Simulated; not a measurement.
# CH4, LDA: a self-consistent calculation at fixed positions

Program: an electronic-structure code (development build), plane waves with its own PAW datasets. The system is an isolated atom, molecule or cluster in a periodic box.

## Input

Lengths are in Å, energies in eV and positions fractional. Keys for the starting density, mixing and convergence are left out.

```yaml
crystal:
  lattice:
    - [10.467444, 0.0, 0.0]
    - [0.0, 10.545232, 0.0]
    - [0.0, 0.0, 10.426843]
  atoms:
    - { symbol: C, position: [0.485796564, 0.515658154, 0.52496682] }
    - { symbol: H, position: [0.441218975, 0.421192299, 0.537036046] }
    - { symbol: H, position: [0.502763183, 0.535571525, 0.425974623] }
    - { symbol: H, position: [0.575677657, 0.522202783, 0.574025377] }
    - { symbol: H, position: [0.424322343, 0.578807701, 0.568650266] }
kpoints:
  mp_grid: { grid: [1, 1, 1], shift: [0.0, 0.0, 0.0] }
magnetization:
  spin_polarized: false
scf:
  occupations: { method: fermi_dirac }
  lower_state_search: "off"
hamiltonian:
  pseudopotentials: { kind: paw }
  xc: lda
basis:
  ecutwfc: 420
```

## Result

- Free energy: -306.0608 eV per cell, -61.2122 eV per atom (its zero depends on the PAW datasets)
- Energy extrapolated to zero smearing: -306.0608 eV per cell
- Valence electrons: 8
- k-points at the start of the run: 1
- Spin: not polarised

Electrons near each atom are the smooth valence density's integral over a sphere (radii in Å: C 1.06, H 0.66). The spheres may overlap, only waves up to 11 Å⁻¹ are summed, and the values aren't ionic charges.

| Atom | Electrons |
|---|---|
| C 1 | 4.69 |
| H 2 | 0.83 |
| H 3 | 0.88 |
| H 4 | 0.88 |
| H 5 | 0.93 |

Long-wave Fourier components of the smooth valence density, as its integral over the cell times exp(-iG·r), in electrons:

| h k l | d, Å | Re | Im |
|---|---|---|---|
| 0 1 0 | 10.545 | -7.41 | 0.72 |
| 1 0 0 | 10.467 | -7.40 | -0.67 |
| 0 0 1 | 10.427 | -7.33 | 1.22 |
| 1 1 0 | 7.429 | 6.89 | -0.09 |
| 1 -1 0 | 7.429 | 6.84 | 1.23 |
| 0 1 1 | 7.414 | 6.69 | -1.74 |
| 0 1 -1 | 7.414 | 6.90 | 0.48 |
| 1 0 1 | 7.387 | 6.90 | -0.44 |
| 1 0 -1 | 7.387 | 6.68 | 1.71 |
| 1 1 1 | 6.050 | -6.32 | 1.04 |
| 1 1 -1 | 6.050 | -6.32 | -0.97 |
| 1 -1 1 | 6.050 | -6.46 | -0.17 |
| 1 -1 -1 | 6.050 | -6.12 | -2.08 |
| 0 2 0 | 5.273 | 5.90 | -1.25 |

This state isn't known to be the ground state.
